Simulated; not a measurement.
# Pd2F4, r2SCAN +U with spin-orbit coupling: a self-consistent calculation at fixed positions

Program: an electronic-structure code (development build), plane waves with its own PAW datasets. The cell is a known structure type with other elements put in, at an estimated volume. It was generated, and needn't be a real material.

## Input

Lengths are in Å, energies in eV and positions fractional. Keys for the starting density, mixing and convergence are left out.

```yaml
crystal:
  lattice:
    - [5.12700819, 0.0, 0.0]
    - [0.0, 5.12700819, 0.0]
    - [0.0, 0.0, 3.37024743]
  atoms:
    - { symbol: Pd, position: [0.0, 0.0, 0.0] }
    - { symbol: Pd, position: [0.5, 0.5, 0.5] }
    - { symbol: F, position: [0.304, 0.304, 0.0] }
    - { symbol: F, position: [0.696, 0.696, 0.0] }
    - { symbol: F, position: [0.804, 0.196, 0.5] }
    - { symbol: F, position: [0.196, 0.804, 0.5] }
kpoints:
  mp_grid: { grid: [4, 4, 5], shift: [0.5, 0.5, 0.5] }
magnetization:
  noncollinear: true
  spin_orbit: true
scf:
  occupations: { method: fermi_dirac }
hamiltonian:
  pseudopotentials: { kind: paw_fr }
  xc: r2scan
  hubbard:
    projectors: all-electron-ortho-atomic
    sites: [{ species: Pd, l: d, u_eff: 3.74 }]
basis:
  ecutwfc: 500
```

## Result

- Free energy: -17188.3029 eV per cell, -2864.7171 eV per atom (its zero depends on the PAW datasets)
- Energy extrapolated to zero smearing: -17188.2977 eV per cell
- Valence electrons: 64
- k-points at the start of the run: 9
- Spin: spinor wavefunctions, with every site's spin moment under 0.01 μB

Electrons near each atom are the smooth valence density's integral over a sphere (radii in Å: Pd 1.40, F 0.96). The spheres may overlap, only waves up to 11 Å⁻¹ are summed, and the values aren't ionic charges.

| Atom | Electrons |
|---|---|
| Pd 1 | 16.83 |
| Pd 2 | 16.83 |
| F 3 | 6.68 |
| F 4 | 6.68 |
| F 5 | 6.68 |
| F 6 | 6.68 |

Eigenvalues of the Hubbard occupation matrices (spin and orbital together):

- Pd 1 4d: 0.29 0.29 0.96 0.96 0.99 0.99 0.99 0.99 0.99 0.99
- Pd 2 4d: 0.29 0.29 0.96 0.96 0.99 0.99 0.99 0.99 0.99 0.99

Long-wave Fourier components of the smooth valence density, as its integral over the cell times exp(-iG·r), in electrons:

| h k l | d, Å | Re | Im |
|---|---|---|---|
| 1 1 0 | 3.625 | 28.5 | 0.00 |
| 1 -1 0 | 3.625 | 28.5 | 0.00 |
| 0 1 1 | 2.816 | 14.9 | 0.00 |
| 0 1 -1 | 2.816 | 14.9 | 0.00 |
| 1 0 1 | 2.816 | 14.9 | 0.00 |
| 1 0 -1 | 2.816 | 14.9 | 0.00 |
| 0 2 0 | 2.563 | 4.74 | 0.00 |
| 2 0 0 | 2.563 | 4.74 | 0.00 |
| 1 1 1 | 2.468 | -17.1 | 0.00 |
| 1 1 -1 | 2.468 | -17.1 | 0.00 |
| 1 -1 1 | 2.468 | 17.1 | 0.00 |
| 1 -1 -1 | 2.468 | 17.1 | 0.00 |
| 1 2 0 | 2.293 | 10.8 | 0.00 |
| 1 -2 0 | 2.293 | -10.8 | 0.00 |

A later search on this cell and these settings reached a state 447 meV per atom lower, so the state above isn't the ground state.
